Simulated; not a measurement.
# Au4Be4, r2SCANh: a self-consistent calculation at fixed positions

Program: an electronic-structure code (development build), plane waves with its own PAW datasets. The cell matches entry 1510595 of the Crystallography Open Database, at 1.024 times its volume per atom.

## Input

Lengths are in Å, energies in eV and positions fractional. Keys for the starting density, mixing and convergence are left out.

```yaml
crystal:
  lattice:
    - [4.704497, 0.0, 0.0]
    - [0.0, 4.704497, 0.0]
    - [0.0, 0.0, 4.704497]
  atoms:
    - { symbol: Au, position: [0.15, 0.15, 0.15] }
    - { symbol: Au, position: [0.35, 0.85, 0.65] }
    - { symbol: Au, position: [0.65, 0.35, 0.85] }
    - { symbol: Au, position: [0.85, 0.65, 0.35] }
    - { symbol: Be, position: [0.844, 0.844, 0.844] }
    - { symbol: Be, position: [0.656, 0.156, 0.344] }
    - { symbol: Be, position: [0.344, 0.656, 0.156] }
    - { symbol: Be, position: [0.156, 0.344, 0.656] }
kpoints:
  mp_grid: { grid: [2, 2, 2], shift: [0, 0, 0] }
magnetization:
  spin_polarized: false
scf:
  occupations: { method: fermi_dirac }
hamiltonian:
  pseudopotentials: { kind: paw }
  xc: r2scanh
basis:
  ecutwfc: 500
```

## Result

The hybrid ran on the mesh above. Its free energy and density were then corrected to a 4×4×4 mesh, by adding the change that an r2SCAN run showed between the two meshes.

- Free energy: -53023.5891 eV per cell, -6627.9486 eV per atom (its zero depends on the PAW datasets)
- Valence electrons: 84
- k-points at the start of the run: 4
- Spin: not polarised

Electrons near each atom are the smooth valence density's integral over a sphere (radii in Å: Au 1.40, Be 1.31). The spheres may overlap, only waves up to 11 Å⁻¹ are summed, and the values aren't ionic charges.

| Atom | Electrons |
|---|---|
| Au 1 | 18.08 |
| Au 2 | 18.08 |
| Au 3 | 18.08 |
| Au 4 | 18.08 |
| Be 5 | 1.93 |
| Be 6 | 1.93 |
| Be 7 | 1.93 |
| Be 8 | 1.93 |

Long-wave Fourier components of the smooth valence density, as its integral over the cell times exp(-iG·r), in electrons:

| h k l | d, Å | Re | Im |
|---|---|---|---|
| 0 1 1 | 3.327 | 0.00 | -23.0 |
| 0 1 -1 | 3.327 | 0.00 | -23.0 |
| 1 0 1 | 3.327 | 0.00 | -23.0 |
| 1 0 -1 | 3.327 | 0.00 | 23.0 |
| 1 1 0 | 3.327 | 0.00 | -23.0 |
| 1 -1 0 | 3.327 | 0.00 | -23.0 |
| 1 1 1 | 2.716 | 8.87 | 21.7 |
| 1 1 -1 | 2.716 | 8.87 | -21.7 |
| 1 -1 1 | 2.716 | 8.87 | -21.7 |
| 1 -1 -1 | 2.716 | 8.87 | 21.7 |
| 0 0 2 | 2.352 | -11.4 | 0.00 |
| 0 2 0 | 2.352 | -11.4 | 0.00 |
| 2 0 0 | 2.352 | -11.4 | 0.00 |
| 0 1 2 | 2.104 | 0.00 | -17.0 |

This state isn't known to be the ground state.
